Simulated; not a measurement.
# Er2S4Rb2, a composed functional: a self-consistent calculation at fixed positions

Program: an electronic-structure code (development build), plane waves with its own PAW datasets. The cell is strained, with displaced atoms. It was generated, and needn't be a real material.

## Input

Lengths are in Å, energies in eV and positions fractional. Keys for the starting density, mixing and convergence are left out.

```yaml
crystal:
  lattice:
    - [6.081825, 3.460499, 0.018139]
    - [-2.041688, 3.485464, 0.012599]
    - [2.032504, 1.183988, 7.648033]
  atoms:
    - { symbol: Er, position: [0.002469, 0.455016, 0.485709] }
    - { symbol: Er, position: [0.480504, 0.976226, 0.521964] }
    - { symbol: S, position: [0.214968, 0.478976, 0.743338] }
    - { symbol: S, position: [0.777037, 0.016064, 0.718506] }
    - { symbol: S, position: [0.237434, 0.020694, 0.313707] }
    - { symbol: S, position: [0.73026, 0.580954, 0.279786] }
    - { symbol: Rb, position: [0.000327, 0.022456, 0.986113] }
    - { symbol: Rb, position: [0.48111, 0.556723, 0.990128] }
kpoints:
  mp_grid: { grid: [3, 5, 3], shift: [0.0, 0.0, 0.0] }
magnetization:
  spin_polarized: false
scf:
  occupations: { method: gaussian, width: 0.018 }
  lower_state_search: "off"
hamiltonian:
  pseudopotentials: { kind: paw }
  xc:
    exchange: { pbe: { weight: 1.0, kappa: 0.912, mu: 0.1516 } }
    correlation: lyp
basis:
  ecutwfc: 420
```

## Result

- Free energy: -34003.6101 eV per cell, -4250.4513 eV per atom (its zero depends on the PAW datasets)
- Energy extrapolated to zero smearing: -34003.6019 eV per cell
- Valence electrons: 86
- k-points at the start of the run: 23
- Spin: not polarised

Electrons near each atom are the smooth valence density's integral over a sphere (radii in Å: Er 1.40, S 1.32, Rb 1.40). The spheres may overlap, only waves up to 11 Å⁻¹ are summed, and the values aren't ionic charges.

| Atom | Electrons |
|---|---|
| Er 1 | 19.94 |
| Er 2 | 19.86 |
| S 3 | 5.34 |
| S 4 | 5.30 |
| S 5 | 5.38 |
| S 6 | 5.26 |
| Rb 7 | 7.55 |
| Rb 8 | 7.49 |

Long-wave Fourier components of the smooth valence density, as its integral over the cell times exp(-iG·r), in electrons:

| h k l | d, Å | Re | Im |
|---|---|---|---|
| 0 0 1 | 7.642 | -29.1 | 2.54 |
| 1 0 0 | 6.682 | 2.03 | -3.55 |
| 1 0 1 | 5.986 | 0.26 | 0.08 |
| 1 0 -1 | 4.422 | -1.03 | 3.86 |
| 0 1 0 | 4.039 | 1.27 | -0.54 |
| 1 0 2 | 3.844 | 1.40 | 3.97 |
| 0 0 2 | 3.821 | 29.5 | 2.35 |
| 0 1 1 | 3.580 | -0.15 | 6.52 |
| 0 1 -1 | 3.562 | -2.73 | -0.31 |
| 1 -1 0 | 3.478 | -18.9 | 8.76 |
| 2 0 1 | 3.461 | -20.0 | -0.47 |
| 1 1 0 | 3.436 | -22.3 | -10.3 |
| 1 -1 1 | 3.360 | 26.8 | -3.88 |
| 2 0 0 | 3.341 | 27.7 | 2.78 |

This state isn't known to be the ground state.
